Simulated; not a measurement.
# Al2K2O4, Hartree-Fock: a self-consistent calculation at fixed positions

Program: an electronic-structure code (development build), plane waves with its own PAW datasets. The cell matches entry 2105208 of the Crystallography Open Database, at 1.031 times its volume per atom.

## Input

Lengths are in Å, energies in eV and positions fractional. Keys for the starting density, mixing and convergence are left out.

```yaml
crystal:
  lattice:
    - [0.0, 3.956432, 3.956432]
    - [3.956432, 0.0, 3.956432]
    - [3.956432, 3.956432, 0.0]
  atoms:
    - { symbol: Al, position: [0.125, 0.125, 0.125] }
    - { symbol: Al, position: [0.875, 0.875, 0.875] }
    - { symbol: K, position: [0.375, 0.375, 0.375] }
    - { symbol: K, position: [0.625, 0.625, 0.625] }
    - { symbol: O, position: [0.0, 0.0, 0.0] }
    - { symbol: O, position: [0.5, 0.0, 0.0] }
    - { symbol: O, position: [0.0, 0.0, 0.5] }
    - { symbol: O, position: [0.0, 0.5, 0.0] }
kpoints:
  mp_grid: { grid: [2, 2, 2], shift: [0, 0, 0] }
magnetization:
  spin_polarized: false
scf:
  occupations: { method: fermi_dirac }
hamiltonian:
  pseudopotentials: { kind: paw }
  xc: hf
basis:
  ecutwfc: 420
```

## Result

The hybrid ran on the mesh above. Its free energy and density were then corrected to a 4×4×4 mesh, by adding the change that a PBE run showed between the two meshes.

- Free energy: -6346.6079 eV per cell, -793.3260 eV per atom (its zero depends on the PAW datasets)
- Valence electrons: 48
- k-points at the start of the run: 3
- Spin: not polarised

Electrons near each atom are the smooth valence density's integral over a sphere (radii in Å: Al 1.40, K 1.40, O 0.95). The spheres may overlap, only waves up to 11 Å⁻¹ are summed, and the values aren't ionic charges.

| Atom | Electrons |
|---|---|
| Al 1 | 5.10 |
| Al 2 | 5.10 |
| K 3 | 7.79 |
| K 4 | 7.79 |
| O 5 | 5.96 |
| O 6 | 5.96 |
| O 7 | 5.96 |
| O 8 | 5.96 |

Long-wave Fourier components of the smooth valence density, as its integral over the cell times exp(-iG·r), in electrons:

| h k l | d, Å | Re | Im |
|---|---|---|---|
| 0 1 0 | 4.569 | 3.71 | 0.00 |
| 1 0 0 | 4.569 | 3.71 | 0.00 |
| 1 1 1 | 4.569 | -3.71 | 0.00 |
| 0 0 1 | 4.569 | 3.71 | 0.00 |
| 1 1 2 | 2.798 | -9.92 | 0.00 |
| 1 2 1 | 2.798 | -9.92 | 0.00 |
| 1 -1 0 | 2.798 | 9.92 | 0.00 |
| 2 1 1 | 2.798 | -9.92 | 0.00 |
| 0 1 -1 | 2.798 | 9.92 | 0.00 |
| 1 0 -1 | 2.798 | 9.92 | 0.00 |
| 1 2 2 | 2.386 | 13.2 | 0.00 |
| 2 1 2 | 2.386 | 13.2 | 0.00 |
| 0 1 2 | 2.386 | 13.2 | 0.00 |
| 0 2 1 | 2.386 | 13.2 | 0.00 |

This state isn't known to be the ground state.
